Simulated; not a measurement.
# Zr2Co2S4, r2SCAN +U: a self-consistent calculation at fixed positions

Program: an electronic-structure code (development build), plane waves with its own PAW datasets. The cell is a known structure type with other elements put in, at an estimated volume. It was generated, and needn't be a real material.

## Input

Lengths are in Å, energies in eV and positions fractional. Keys for the starting density, mixing and convergence are left out.

```yaml
crystal:
  lattice:
    - [4.25986067, 0.0, 0.0]
    - [0.0, 8.33049701, 0.0]
    - [0.03228948, 0.0, 4.26313237]
  atoms:
    - { symbol: Zr, position: [0.75, 0.1976, 0.25] }
    - { symbol: Zr, position: [0.25, 0.8024, 0.75] }
    - { symbol: Co, position: [0.75, 0.5938, 0.25] }
    - { symbol: Co, position: [0.25, 0.4062, 0.75] }
    - { symbol: S, position: [0.75, 0.849, 0.25] }
    - { symbol: S, position: [0.25, 0.151, 0.75] }
    - { symbol: S, position: [0.25, 0.5, 0.25] }
    - { symbol: S, position: [0.75, 0.5, 0.75] }
  symmetry: { detect: false, time_reversal: true }
kpoints:
  mp_grid: { grid: [4, 2, 4], shift: [0.0, 0.0, 0.0] }
magnetization:
  spin_polarized: true
scf:
  occupations: { method: gaussian, width: 0.0122 }
  lower_state_search: "off"
hamiltonian:
  pseudopotentials: { kind: paw }
  xc: r2scan
  hubbard:
    projectors: all-electron-ortho-atomic
    sites: [{ species: Co, l: d, u: 7.02, j: 0.7 }]
basis:
  ecutwfc: 500
```

## Result

- Free energy: -22275.2616 eV per cell, -2784.4077 eV per atom (its zero depends on the PAW datasets)
- Energy extrapolated to zero smearing: -22275.2613 eV per cell
- Valence electrons: 82
- k-points at the start of the run: 20
- Spin: collinear
- Total spin moment of the cell: about 5.9 μB

Electrons near each atom are the smooth valence density's integral over a sphere (radii in Å: Zr 1.40, Co 1.39, S 1.32). The spheres may overlap, only waves up to 11 Å⁻¹ are summed, and the values aren't ionic charges. The spin moments are the program's own, from other spheres that don't overlap.

| Atom | Electrons | Spin moment, μB |
|---|---|---|
| Zr 1 | 9.64 | 0.98 |
| Zr 2 | 9.64 | 0.98 |
| Co 3 | 17.21 | 1.61 |
| Co 4 | 17.21 | 1.61 |
| S 5 | 5.45 | -0.03 |
| S 6 | 5.45 | -0.03 |
| S 7 | 5.66 | -0.16 |
| S 8 | 5.66 | -0.16 |

Long-wave Fourier components of the smooth valence density, as its integral over the cell times exp(-iG·r), in electrons:

| h k l | d, Å | Re | Im |
|---|---|---|---|
| 0 1 0 | 8.331 | -24.6 | 0.00 |
| 0 2 0 | 4.165 | 3.98 | 0.00 |
| 0 1 1 | 3.795 | 7.68 | 0.00 |
| 0 1 -1 | 3.795 | -7.68 | 0.00 |
| 1 1 0 | 3.793 | -7.68 | 0.00 |
| 1 -1 0 | 3.793 | 7.68 | 0.00 |
| 1 0 1 | 3.025 | 36.9 | -0.01 |
| 1 0 -1 | 3.002 | -36.7 | 0.01 |
| 0 2 1 | 2.979 | -25.5 | 0.00 |
| 0 2 -1 | 2.979 | 25.5 | 0.00 |
| 1 2 0 | 2.978 | 25.5 | 0.00 |
| 1 -2 0 | 2.978 | -25.5 | 0.00 |
| 1 1 1 | 2.843 | -9.26 | 0.01 |
| 1 -1 1 | 2.843 | -9.26 | 0.01 |

This state isn't known to be the ground state.
